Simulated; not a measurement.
# Ca2In4P4, a composed functional: a self-consistent calculation at fixed positions

Program: an electronic-structure code (development build), plane waves with its own PAW datasets. The cell matches entry 2017323 of the Crystallography Open Database, at 1.023 times its volume per atom.

## Input

Lengths are in Å, energies in eV and positions fractional. Keys for the starting density, mixing and convergence are left out.

```yaml
crystal:
  lattice:
    - [2.026209, 3.509493, 0.0]
    - [-2.026209, 3.509493, 0.0]
    - [0.0, 0.0, 17.539658]
  atoms:
    - { symbol: Ca, position: [0.0, 0.0, 0.5] }
    - { symbol: Ca, position: [0.0, 0.0, 0.0] }
    - { symbol: In, position: [0.6667, 0.6666, 0.32934] }
    - { symbol: In, position: [0.3334, 0.3333, 0.82934] }
    - { symbol: In, position: [0.6667, 0.6666, 0.17066] }
    - { symbol: In, position: [0.3333, 0.3333, 0.67066] }
    - { symbol: P, position: [0.3333, 0.3334, 0.39679] }
    - { symbol: P, position: [0.6666, 0.6667, 0.89679] }
    - { symbol: P, position: [0.3333, 0.3334, 0.10321] }
    - { symbol: P, position: [0.6667, 0.6667, 0.60321] }
kpoints:
  mp_grid: { grid: [5, 5, 1], shift: [0.0, 0.0, 0.0] }
magnetization:
  spin_polarized: false
scf:
  occupations: { method: fermi_dirac }
  lower_state_search: "off"
hamiltonian:
  pseudopotentials: { kind: paw }
  xc: { exchange: slater, correlation: pbe }
basis:
  ecutwfc: 420
```

## Result

- Free energy: -27956.5405 eV per cell, -2795.6541 eV per atom (its zero depends on the PAW datasets)
- Energy extrapolated to zero smearing: -27956.5323 eV per cell
- Valence electrons: 92
- k-points at the start of the run: 9
- Spin: not polarised

Electrons near each atom are the smooth valence density's integral over a sphere (radii in Å: Ca 1.40, In 1.40, P 1.39). The spheres may overlap, only waves up to 11 Å⁻¹ are summed, and the values aren't ionic charges.

| Atom | Electrons |
|---|---|
| Ca 1 | 8.45 |
| Ca 2 | 8.45 |
| In 3 | 11.49 |
| In 4 | 11.49 |
| In 5 | 11.49 |
| In 6 | 11.49 |
| P 7 | 4.45 |
| P 8 | 4.45 |
| P 9 | 4.45 |
| P 10 | 4.45 |

Long-wave Fourier components of the smooth valence density, as its integral over the cell times exp(-iG·r), in electrons:

| h k l | d, Å | Re | Im |
|---|---|---|---|
| 0 0 2 | 8.770 | -3.07 | 0.00 |
| 0 0 4 | 4.385 | -12.1 | 0.00 |
| 0 1 0 | 3.510 | -9.35 | 0.00 |
| 1 1 0 | 3.510 | -9.35 | 0.00 |
| 1 0 0 | 3.510 | -9.35 | 0.00 |
| 0 1 1 | 3.441 | 20.7 | 0.01 |
| 0 1 -1 | 3.441 | -20.7 | -0.01 |
| 1 1 1 | 3.441 | -20.7 | 0.00 |
| 1 1 -1 | 3.441 | 20.7 | 0.01 |
| 1 0 1 | 3.441 | 20.7 | 0.00 |
| 1 0 -1 | 3.441 | -20.7 | 0.01 |
| 0 1 2 | 3.258 | 19.5 | 0.00 |
| 0 1 -2 | 3.258 | 19.5 | 0.00 |
| 1 1 2 | 3.258 | 19.5 | 0.01 |

This state isn't known to be the ground state.
